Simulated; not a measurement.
# Be3Ir3B2Ta, LDA: a self-consistent calculation at fixed positions

Program: an electronic-structure code (development build), plane waves with its own PAW datasets. The cell is a stack of two films. It was generated, and needn't be a real material.

## Input

Lengths are in Å, energies in eV and positions fractional. Keys for the starting density, mixing and convergence are left out.

```yaml
crystal:
  lattice:
    - [2.926548, -0.010445, 0.007498]
    - [0.012929, -3.69294, -0.016384]
    - [0.024656, 0.043524, 9.683902]
  atoms:
    - { symbol: Be, position: [0.222005, 0.804395, 0.106315] }
    - { symbol: Be, position: [0.22064, 0.327268, 0.319256] }
    - { symbol: Be, position: [0.241353, 0.823314, 0.538497] }
    - { symbol: Ir, position: [0.699727, 0.308046, 0.096718] }
    - { symbol: Ir, position: [0.743298, 0.782252, 0.326744] }
    - { symbol: Ir, position: [0.684093, 0.281245, 0.528013] }
    - { symbol: B, position: [0.895804, 0.049688, 0.739524] }
    - { symbol: B, position: [0.946291, 0.037574, 0.918074] }
    - { symbol: Ta, position: [0.4425, 0.523493, 0.837949] }
kpoints:
  mp_grid: { grid: [6, 5, 2], shift: [0.0, 0.5, 0.5] }
magnetization:
  spin_polarized: false
scf:
  occupations: { method: fermi_dirac }
  lower_state_search: "off"
hamiltonian:
  pseudopotentials: { kind: paw }
  xc: lda
basis:
  ecutwfc: 420
```

## Result

- Free energy: -45238.0009 eV per cell, -5026.4445 eV per atom (its zero depends on the PAW datasets)
- Energy extrapolated to zero smearing: -45237.9335 eV per cell
- Valence electrons: 76
- k-points at the start of the run: 30
- Spin: not polarised

Electrons near each atom are the smooth valence density's integral over a sphere (radii in Å: Be 1.31, Ir 1.40, B 1.15, Ta 1.40). The spheres may overlap, only waves up to 11 Å⁻¹ are summed, and the values aren't ionic charges.

| Atom | Electrons |
|---|---|
| Be 1 | 2.41 |
| Be 2 | 2.60 |
| Be 3 | 2.48 |
| Ir 4 | 16.24 |
| Ir 5 | 16.24 |
| Ir 6 | 16.20 |
| B 7 | 2.84 |
| B 8 | 3.08 |
| Ta 9 | 11.27 |

Long-wave Fourier components of the smooth valence density, as its integral over the cell times exp(-iG·r), in electrons:

| h k l | d, Å | Re | Im |
|---|---|---|---|
| 0 0 1 | 9.684 | -2.62 | -8.53 |
| 0 0 2 | 4.842 | 5.00 | 3.19 |
| 0 1 0 | 3.693 | -8.44 | -9.98 |
| 0 1 -1 | 3.461 | -10.0 | 1.46 |
| 0 1 1 | 3.440 | 0.35 | -6.22 |
| 0 0 3 | 3.228 | -8.19 | -2.94 |
| 0 1 -2 | 2.949 | 17.9 | -17.2 |
| 1 0 0 | 2.926 | -10.8 | 25.3 |
| 0 1 2 | 2.924 | -20.5 | -16.5 |
| 1 0 1 | 2.805 | 11.5 | -7.91 |
| 1 0 -1 | 2.797 | -12.4 | -3.82 |
| 1 0 2 | 2.510 | 2.37 | 4.95 |
| 1 0 -2 | 2.499 | -6.26 | 5.58 |
| 0 1 -3 | 2.441 | 12.3 | 13.0 |

This state isn't known to be the ground state.
